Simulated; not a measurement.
# ZrF6Cs2, BLYP: a self-consistent calculation at fixed positions

Program: an electronic-structure code (development build), plane waves with its own PAW datasets. The cell is a known structure type with other elements put in, at an estimated volume. It was generated, and needn't be a real material.

## Input

Lengths are in Å, energies in eV and positions fractional. Keys for the starting density, mixing and convergence are left out.

```yaml
crystal:
  lattice:
    - [6.233823, 0.0, 0.0]
    - [-3.116912, 5.398649, 0.0]
    - [0.0, 0.0, 4.893358]
  atoms:
    - { symbol: Zr, position: [0.0, 0.0, 0.0] }
    - { symbol: F, position: [0.167, 0.833, 0.206] }
    - { symbol: F, position: [0.167, 0.334, 0.206] }
    - { symbol: F, position: [0.666, 0.833, 0.206] }
    - { symbol: F, position: [0.833, 0.167, 0.794] }
    - { symbol: F, position: [0.334, 0.167, 0.794] }
    - { symbol: F, position: [0.833, 0.666, 0.794] }
    - { symbol: Cs, position: [0.3333, 0.6667, 0.691] }
    - { symbol: Cs, position: [0.6667, 0.3333, 0.309] }
kpoints:
  mp_grid: { grid: [4, 4, 4], shift: [0.0, 0.0, 0.0] }
magnetization:
  spin_polarized: false
scf:
  occupations: { method: methfessel_paxton, width: 0.2555 }
  lower_state_search: "off"
hamiltonian:
  pseudopotentials: { kind: paw }
  xc: blyp
basis:
  ecutwfc: 420
```

## Result

- Free energy: -20454.4183 eV per cell, -2272.7131 eV per atom (its zero depends on the PAW datasets)
- Energy extrapolated to zero smearing: -20454.4183 eV per cell
- Valence electrons: 72
- k-points at the start of the run: 24
- Spin: not polarised

Electrons near each atom are the smooth valence density's integral over a sphere (radii in Å: Zr 1.40, F 0.96, Cs 1.40). The spheres may overlap, only waves up to 11 Å⁻¹ are summed, and the values aren't ionic charges.

| Atom | Electrons |
|---|---|
| Zr 1 | 10.23 |
| F 2 | 6.71 |
| F 3 | 6.71 |
| F 4 | 6.71 |
| F 5 | 6.71 |
| F 6 | 6.71 |
| F 7 | 6.71 |
| Cs 8 | 6.72 |
| Cs 9 | 6.72 |

Long-wave Fourier components of the smooth valence density, as its integral over the cell times exp(-iG·r), in electrons:

| h k l | d, Å | Re | Im |
|---|---|---|---|
| 1 -1 0 | 5.399 | 9.22 | 0.00 |
| 0 1 0 | 5.399 | 9.23 | 0.00 |
| 1 0 0 | 5.399 | 9.23 | 0.00 |
| 0 0 1 | 4.893 | 15.0 | 0.00 |
| 1 -1 1 | 3.626 | 13.4 | 0.00 |
| 1 -1 -1 | 3.626 | 6.70 | 0.00 |
| 0 1 1 | 3.626 | 13.4 | 0.00 |
| 0 1 -1 | 3.626 | 6.70 | 0.00 |
| 1 0 1 | 3.626 | 6.70 | 0.00 |
| 1 0 -1 | 3.626 | 13.4 | 0.00 |
| 1 -2 0 | 3.117 | 1.19 | 0.00 |
| 2 -1 0 | 3.117 | 1.19 | 0.00 |
| 1 1 0 | 3.117 | 1.19 | 0.00 |
| 2 -2 0 | 2.699 | -12.8 | 0.00 |

This state isn't known to be the ground state.
